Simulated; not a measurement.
# BRh3Pr, PBE: a self-consistent calculation at fixed positions

Program: an electronic-structure code (development build), plane waves with its own PAW datasets. The cell is a known structure type with other elements put in, then strained and with its atoms displaced. It was generated, and needn't be a real material.

## Input

Lengths are in Å, energies in eV and positions fractional. Keys for the starting density, mixing and convergence are left out.

```yaml
crystal:
  lattice:
    - [4.31709, 0.068848, 0.041828]
    - [0.068848, 4.241355, 0.006895]
    - [0.041828, 0.006895, 4.304057]
  atoms:
    - { symbol: B, position: [0.502819, 0.496991, 0.500205] }
    - { symbol: Rh, position: [0.002581, 0.507315, 0.508172] }
    - { symbol: Rh, position: [0.494249, 0.996608, 0.500623] }
    - { symbol: Rh, position: [0.49914, 0.50115, 0.005351] }
    - { symbol: Pr, position: [0.996904, 0.99886, 0.999756] }
kpoints:
  mp_grid: { grid: [4, 4, 4], shift: [0.5, 0.5, 0.5] }
magnetization:
  spin_polarized: false
scf:
  occupations: { method: fermi_dirac }
  lower_state_search: "off"
hamiltonian:
  pseudopotentials: { kind: paw }
  xc: pbe
basis:
  ecutwfc: 420
```

## Result

- Free energy: -26302.2800 eV per cell, -5260.4560 eV per atom (its zero depends on the PAW datasets)
- Energy extrapolated to zero smearing: -26302.0516 eV per cell
- Valence electrons: 67
- k-points at the start of the run: 32
- Spin: not polarised

Electrons near each atom are the smooth valence density's integral over a sphere (radii in Å: B 1.15, Rh 1.40, Pr 1.40). The spheres may overlap, only waves up to 11 Å⁻¹ are summed, and the values aren't ionic charges.

| Atom | Electrons |
|---|---|
| B 1 | 3.19 |
| Rh 2 | 16.35 |
| Rh 3 | 16.38 |
| Rh 4 | 16.36 |
| Pr 5 | 10.48 |

Long-wave Fourier components of the smooth valence density, as the integral over the cell of the density times exp(-iG·r), in electrons:

| h k l | d, Å | Re | Im |
|---|---|---|---|
| 1 0 0 | 4.315 | -7.14 | -0.58 |
| 0 0 1 | 4.303 | -7.13 | 0.31 |
| 0 1 0 | 4.240 | -7.11 | 1.02 |
| 1 0 1 | 3.077 | -3.79 | 1.50 |
| 1 1 0 | 3.074 | -3.78 | 0.19 |
| 0 1 1 | 3.024 | -3.88 | -0.71 |
| 1 0 -1 | 3.018 | -3.85 | -0.30 |
| 0 1 -1 | 3.016 | -3.84 | -0.44 |
| 1 -1 0 | 2.977 | -3.87 | -0.33 |
| 1 1 1 | 2.520 | 30.2 | -0.75 |
| 1 1 -1 | 2.483 | 29.7 | 0.83 |
| 1 -1 1 | 2.461 | 29.4 | -0.20 |
| 1 -1 -1 | 2.435 | 29.0 | 1.34 |
| 2 0 0 | 2.157 | 25.8 | 0.46 |

This state isn't known to be the ground state. Spin polarisation was switched off, and a magnetic state may lie much lower.
